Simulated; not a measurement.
# S4Y4F4, r2SCAN: a self-consistent calculation at fixed positions

Program: an electronic-structure code (development build), plane waves with its own PAW datasets. The cell is a known structure type with other elements put in, at an estimated volume. It was generated, and needn't be a real material.

## Input

Lengths are in Å, energies in eV and positions fractional. Keys for the starting density, mixing and convergence are left out.

```yaml
crystal:
  lattice:
    - [9.690618, 0.0, 0.0]
    - [0.0, 6.172979, 0.0]
    - [0.0, 0.0, 3.988874]
  atoms:
    - { symbol: S, position: [0.4216, 0.2332, 0.25] }
    - { symbol: S, position: [0.5784, 0.7668, 0.75] }
    - { symbol: S, position: [0.9216, 0.2668, 0.25] }
    - { symbol: S, position: [0.0784, 0.7332, 0.75] }
    - { symbol: "Y", position: [0.1647, 0.0328, 0.25] }
    - { symbol: "Y", position: [0.8353, 0.9672, 0.75] }
    - { symbol: "Y", position: [0.6647, 0.4672, 0.25] }
    - { symbol: "Y", position: [0.3353, 0.5328, 0.75] }
    - { symbol: F, position: [0.469, 0.096, 0.75] }
    - { symbol: F, position: [0.531, 0.904, 0.25] }
    - { symbol: F, position: [0.969, 0.404, 0.75] }
    - { symbol: F, position: [0.031, 0.596, 0.25] }
kpoints:
  mp_grid: { grid: [2, 3, 5], shift: [0.0, 0.5, 0.0] }
magnetization:
  spin_polarized: false
scf:
  occupations: { method: fermi_dirac }
  lower_state_search: "off"
hamiltonian:
  pseudopotentials: { kind: paw }
  xc: r2scan
basis:
  ecutwfc: 500
```

## Result

- Free energy: -22304.2894 eV per cell, -1858.6908 eV per atom (its zero depends on the PAW datasets)
- Energy extrapolated to zero smearing: -22304.2598 eV per cell
- Valence electrons: 96
- k-points at the start of the run: 12
- Spin: not polarised

Electrons near each atom are the smooth valence density's integral over a sphere (radii in Å: S 1.32, Y 1.40, F 0.96). The spheres may overlap, only waves up to 11 Å⁻¹ are summed, and the values aren't ionic charges.

| Atom | Electrons |
|---|---|
| S 1 | 5.35 |
| S 2 | 5.35 |
| S 3 | 5.35 |
| S 4 | 5.35 |
| Y 5 | 8.76 |
| Y 6 | 8.76 |
| Y 7 | 8.76 |
| Y 8 | 8.76 |
| F 9 | 6.70 |
| F 10 | 6.70 |
| F 11 | 6.70 |
| F 12 | 6.70 |

Long-wave Fourier components of the smooth valence density, as the integral over the cell of the density times exp(-iG·r), in electrons:

| h k l | d, Å | Re | Im |
|---|---|---|---|
| 1 1 0 | 5.206 | -6.48 | 0.00 |
| 1 -1 0 | 5.206 | -6.48 | 0.00 |
| 2 0 0 | 4.845 | 19.1 | 0.00 |
| 2 1 0 | 3.811 | 13.2 | 0.00 |
| 2 -1 0 | 3.811 | -13.2 | 0.00 |
| 0 1 1 | 3.350 | -4.34 | 0.00 |
| 0 1 -1 | 3.350 | 4.34 | 0.00 |
| 1 1 1 | 3.166 | -15.4 | 0.00 |
| 1 1 -1 | 3.166 | 15.4 | 0.00 |
| 1 -1 1 | 3.166 | -15.4 | 0.00 |
| 1 -1 -1 | 3.166 | 15.4 | 0.00 |
| 0 2 0 | 3.087 | 17.0 | 0.00 |
| 2 0 1 | 3.080 | -18.1 | 0.00 |
| 2 0 -1 | 3.080 | 18.1 | 0.00 |

This state isn't known to be the ground state.
